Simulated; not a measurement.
# Mn, PBEsol: a self-consistent calculation at fixed positions

Program: an electronic-structure code (development build), plane waves with its own PAW datasets. The system is an isolated atom, molecule or cluster in a periodic box.

## Input

Lengths are in Å, energies in eV and positions fractional. Keys for the starting density, mixing and convergence are left out.

```yaml
crystal:
  lattice:
    - [10.467752, 0.0, 0.0]
    - [0.0, 11.303699, 0.0]
    - [0.0, 0.0, 10.890892]
  atoms:
    - { symbol: Mn, position: [0.265193, 0.805491, 0.886501] }
kpoints:
  mp_grid: { grid: [1, 1, 1], shift: [0.0, 0.0, 0.0] }
magnetization:
  spin_polarized: false
scf:
  occupations: { method: fermi_dirac }
  lower_state_search: "off"
hamiltonian:
  pseudopotentials: { kind: paw }
  xc: pbesol
basis:
  ecutwfc: 420
```

## Result

- Free energy: -3859.9648 eV per cell, -3859.9648 eV per atom (its zero depends on the PAW datasets)
- Energy extrapolated to zero smearing: -3859.5593 eV per cell
- Valence electrons: 15
- k-points at the start of the run: 1
- Spin: not polarised

Electrons near each atom are the smooth valence density's integral over a sphere (radii in Å: Mn 1.40). The spheres may overlap, only waves up to 11 Å⁻¹ are summed, and the values aren't ionic charges.

| Atom | Electrons |
|---|---|
| Mn 1 | 13.69 |

Long-wave Fourier components of the smooth valence density, as its integral over the cell times exp(-iG·r), in electrons:

| h k l | d, Å | Re | Im |
|---|---|---|---|
| 0 1 0 | 11.304 | 4.95 | 13.6 |
| 0 0 1 | 10.891 | 10.9 | 9.45 |
| 1 0 0 | 10.468 | -1.37 | -14.3 |
| 0 1 1 | 7.843 | -4.98 | 13.1 |
| 0 1 -1 | 7.843 | 12.2 | 6.81 |
| 1 1 0 | 7.680 | 12.6 | -5.99 |
| 1 -1 0 | 7.680 | -13.5 | -3.49 |
| 1 0 1 | 7.547 | 8.05 | -11.3 |
| 1 0 -1 | 7.547 | -10.1 | -9.60 |
| 1 1 1 | 6.277 | 13.0 | 3.58 |
| 1 1 -1 | 6.277 | 5.42 | -12.4 |
| 1 -1 1 | 6.277 | -7.66 | -11.1 |
| 1 -1 -1 | 6.277 | -12.1 | 5.99 |
| 0 2 0 | 5.652 | -10.1 | 8.47 |

This state isn't known to be the ground state.
